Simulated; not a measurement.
# H6Cs2Be2, r2SCAN: a self-consistent calculation at fixed positions

Program: an electronic-structure code (development build), plane waves with its own PAW datasets. The cell is strained, with displaced atoms. It was generated, and needn't be a real material.

## Input

Lengths are in Å, energies in eV and positions fractional. Keys for the starting density, mixing and convergence are left out.

```yaml
crystal:
  lattice:
    - [5.000356, 0.021864, 0.009014]
    - [0.025463, 5.805281, -0.000159]
    - [-2.361318, -0.010582, 7.299448]
  atoms:
    - { symbol: H, position: [0.905702, 0.240211, 0.63144] }
    - { symbol: H, position: [0.116484, 0.736059, 0.360308] }
    - { symbol: Cs, position: [0.18225, 0.736211, 0.75975] }
    - { symbol: Cs, position: [0.821053, 0.243813, 0.246427] }
    - { symbol: H, position: [0.682567, 0.467694, 0.820051] }
    - { symbol: H, position: [0.326326, 0.935502, 0.162137] }
    - { symbol: H, position: [0.326343, 0.603134, 0.188039] }
    - { symbol: H, position: [0.706095, 0.032413, 0.840365] }
    - { symbol: Be, position: [0.751755, 0.256604, 0.759036] }
    - { symbol: Be, position: [0.264073, 0.759932, 0.252766] }
kpoints:
  mp_grid: { grid: [4, 3, 3], shift: [0.5, 0.0, 0.0] }
magnetization:
  spin_polarized: false
scf:
  occupations: { method: fermi_dirac, width: 0.0116 }
  lower_state_search: "off"
hamiltonian:
  pseudopotentials: { kind: paw }
  xc: r2scan
basis:
  ecutwfc: 500
```

## Result

- Free energy: -11654.8866 eV per cell, -1165.4887 eV per atom (its zero depends on the PAW datasets)
- Energy extrapolated to zero smearing: -11654.8866 eV per cell
- Valence electrons: 28
- k-points at the start of the run: 18
- Spin: not polarised

Electrons near each atom are the smooth valence density's integral over a sphere (radii in Å: H 0.66, Cs 1.40, Be 1.31). The spheres may overlap, only waves up to 11 Å⁻¹ are summed, and the values aren't ionic charges.

| Atom | Electrons |
|---|---|
| H 1 | 0.71 |
| H 2 | 0.75 |
| Cs 3 | 6.69 |
| Cs 4 | 6.68 |
| H 5 | 0.71 |
| H 6 | 0.73 |
| H 7 | 0.83 |
| H 8 | 0.68 |
| Be 9 | 2.15 |
| Be 10 | 2.82 |

Long-wave Fourier components of the smooth valence density, as its integral over the cell times exp(-iG·r), in electrons:

| h k l | d, Å | Re | Im |
|---|---|---|---|
| 0 0 1 | 7.304 | 1.30 | -0.13 |
| 0 1 0 | 5.805 | -0.17 | 0.63 |
| 1 0 0 | 4.760 | 4.63 | -0.13 |
| 1 0 -1 | 4.700 | -5.16 | -0.24 |
| 0 1 -1 | 4.545 | 6.06 | 1.15 |
| 0 1 1 | 4.544 | -5.48 | -0.36 |
| 1 1 0 | 3.696 | 11.7 | -0.09 |
| 1 1 -1 | 3.668 | 3.26 | 0.51 |
| 1 -1 0 | 3.666 | -11.6 | 0.96 |
| 0 0 2 | 3.652 | -12.4 | 0.46 |
| 1 -1 -1 | 3.638 | -2.93 | -0.59 |
| 1 0 1 | 3.525 | 0.12 | 0.31 |
| 1 0 -2 | 3.452 | -1.49 | 0.01 |
| 0 1 -2 | 3.091 | 1.60 | -0.19 |

This state isn't known to be the ground state.
